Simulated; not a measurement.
# Ba2Ni2F8, PBE: a self-consistent calculation at fixed positions

Program: an electronic-structure code (development build), plane waves with its own PAW datasets. The cell matches entry 4103705 of the Crystallography Open Database, at 1.008 times its volume per atom.

## Input

Lengths are in Å, energies in eV and positions fractional. Keys for the starting density, mixing and convergence are left out.

```yaml
crystal:
  lattice:
    - [4.170544, 0.0, 0.0]
    - [2.085272, -7.265939, 0.0]
    - [0.0, 0.0, -5.823781]
  atoms:
    - { symbol: Ba, position: [0.14581, 0.70838, 0.24417] }
    - { symbol: Ba, position: [0.85419, 0.29162, 0.74417] }
    - { symbol: Ni, position: [0.41216, 0.17568, 0.2805] }
    - { symbol: Ni, position: [0.58784, 0.82432, 0.7805] }
    - { symbol: F, position: [0.302, 0.396, 0.4826] }
    - { symbol: F, position: [0.698, 0.604, 0.9826] }
    - { symbol: F, position: [0.3329, 0.3342, 0.0107] }
    - { symbol: F, position: [0.6671, 0.6658, 0.5107] }
    - { symbol: F, position: [0.5243, 0.9514, 0.0939] }
    - { symbol: F, position: [0.4757, 0.0486, 0.5939] }
    - { symbol: F, position: [0.9202, 0.1596, 0.2853] }
    - { symbol: F, position: [0.0798, 0.8404, 0.7853] }
kpoints:
  mp_grid: { grid: [5, 3, 3], shift: [0.5, 0.5, 0.5] }
magnetization:
  spin_polarized: false
scf:
  occupations: { method: fermi_dirac }
  lower_state_search: "off"
hamiltonian:
  pseudopotentials: { kind: paw }
  xc: pbe
basis:
  ecutwfc: 420
```

## Result

- Free energy: -30055.4966 eV per cell, -2504.6247 eV per atom (its zero depends on the PAW datasets)
- Energy extrapolated to zero smearing: -30055.3872 eV per cell
- Valence electrons: 112
- k-points at the start of the run: 16
- Spin: not polarised

Electrons near each atom are the smooth valence density's integral over a sphere (radii in Å: Ba 1.40, Ni 1.38, F 0.96). The spheres may overlap, only waves up to 11 Å⁻¹ are summed, and the values aren't ionic charges.

| Atom | Electrons |
|---|---|
| Ba 1 | 7.33 |
| Ba 2 | 7.33 |
| Ni 3 | 17.72 |
| Ni 4 | 17.72 |
| F 5 | 6.71 |
| F 6 | 6.71 |
| F 7 | 6.72 |
| F 8 | 6.72 |
| F 9 | 6.70 |
| F 10 | 6.70 |
| F 11 | 6.67 |
| F 12 | 6.67 |

Long-wave Fourier components of the smooth valence density, as its integral over the cell times exp(-iG·r), in electrons:

| h k l | d, Å | Re | Im |
|---|---|---|---|
| 0 1 0 | 7.266 | 13.6 | 0.00 |
| 0 1 1 | 4.544 | -25.7 | 7.97 |
| 0 1 -1 | 4.544 | 25.7 | 7.97 |
| 1 0 0 | 4.009 | -30.6 | 0.00 |
| 1 1 0 | 4.009 | -30.6 | 0.00 |
| 0 2 0 | 3.633 | -23.4 | 0.00 |
| 1 0 1 | 3.302 | -16.3 | 3.67 |
| 1 0 -1 | 3.302 | 16.3 | 3.67 |
| 1 1 1 | 3.302 | 16.3 | -3.67 |
| 1 1 -1 | 3.302 | -16.3 | -3.67 |
| 1 2 0 | 3.160 | 6.74 | 0.00 |
| 1 -1 0 | 3.160 | 6.74 | 0.00 |
| 0 2 1 | 3.082 | -29.6 | 10.6 |
| 0 2 -1 | 3.082 | 29.6 | 10.6 |

This state isn't known to be the ground state.
